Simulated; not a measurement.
# Bi2Fe2O6, PBE +U: a self-consistent calculation at fixed positions

Program: an electronic-structure code (development build), plane waves with its own PAW datasets. The cell matches entry 7233675 of the Crystallography Open Database, at 1.014 times its volume per atom.

## Input

Lengths are in Å, energies in eV and positions fractional. Keys for the starting density, mixing and convergence are left out.

```yaml
crystal:
  lattice:
    - [2.80369346, 1.61872015, 4.64698193]
    - [-2.80369346, 1.61872015, 4.64698193]
    - [0.0, -3.23743026, 4.64698193]
  atoms:
    - { symbol: Bi, position: [0.0, 0.0, 0.0] }
    - { symbol: Bi, position: [0.5, 0.5, 0.5] }
    - { symbol: Fe, position: [0.22109, 0.22109, 0.22109] }
    - { symbol: Fe, position: [0.72109, 0.72109, 0.72109] }
    - { symbol: O, position: [0.3983, 0.52383, 0.93489] }
    - { symbol: O, position: [0.93489, 0.3983, 0.52383] }
    - { symbol: O, position: [0.52383, 0.93489, 0.3983] }
    - { symbol: O, position: [0.43489, 0.02383, 0.8983] }
    - { symbol: O, position: [0.02383, 0.8983, 0.43489] }
    - { symbol: O, position: [0.8983, 0.43489, 0.02383] }
kpoints:
  mp_grid: { grid: [4, 4, 4], shift: [0.5, 0.5, 0.5] }
magnetization:
  spin_polarized: true
scf:
  occupations: { method: fermi_dirac }
hamiltonian:
  pseudopotentials: { kind: paw }
  xc: pbe
  hubbard:
    projectors: all-electron-ortho-atomic
    sites: [{ species: Fe, l: d, u_eff: 6.95 }]
basis:
  ecutwfc: 420
```

## Result

- Free energy: -37150.6310 eV per cell, -3715.0631 eV per atom (its zero depends on the PAW datasets)
- Energy extrapolated to zero smearing: -37150.6310 eV per cell
- Valence electrons: 98
- k-points at the start of the run: 32 (the crystal's symmetry wasn't imposed)
- Spin: collinear
- Total spin moment of the cell: about 0.0 μB

Electrons near each atom are the smooth valence density's integral over a sphere (radii in Å: Bi 1.40, Fe 1.40, O 0.95). The spheres may overlap, only waves up to 11 Å⁻¹ are summed, and the values aren't ionic charges. The spin moments are the program's own, from other spheres that don't overlap.

| Atom | Electrons | Spin moment, μB |
|---|---|---|
| Bi 1 | 12.64 | 0.00 |
| Bi 2 | 12.64 | 0.00 |
| Fe 3 | 15.70 | 3.92 |
| Fe 4 | 15.70 | -3.92 |
| O 5 | 5.69 | 0.04 |
| O 6 | 5.69 | 0.04 |
| O 7 | 5.69 | 0.04 |
| O 8 | 5.69 | -0.04 |
| O 9 | 5.69 | -0.04 |
| O 10 | 5.69 | -0.04 |

Long-wave Fourier components of the smooth valence density, as its integral over the cell times exp(-iG·r), in electrons:

| h k l | d, Å | Re | Im |
|---|---|---|---|
| 1 1 0 | 3.985 | -9.78 | -15.7 |
| 0 1 1 | 3.985 | -9.78 | -15.7 |
| 1 0 1 | 3.985 | -9.78 | -15.7 |
| 1 1 2 | 2.832 | 26.4 | 8.23 |
| 1 2 1 | 2.832 | 26.4 | 8.23 |
| 2 1 1 | 2.832 | 26.4 | 8.23 |
| 0 1 -1 | 2.804 | 26.3 | 0.00 |
| 1 0 -1 | 2.804 | 26.3 | 0.00 |
| 1 -1 0 | 2.804 | 26.3 | 0.00 |
| 1 2 0 | 2.401 | -8.71 | 6.87 |
| 2 1 0 | 2.401 | 8.71 | -6.87 |
| 0 1 2 | 2.401 | -8.71 | 6.87 |
| 1 0 2 | 2.401 | 8.71 | -6.87 |
| 0 2 1 | 2.401 | 8.71 | -6.87 |

This state isn't known to be the ground state.
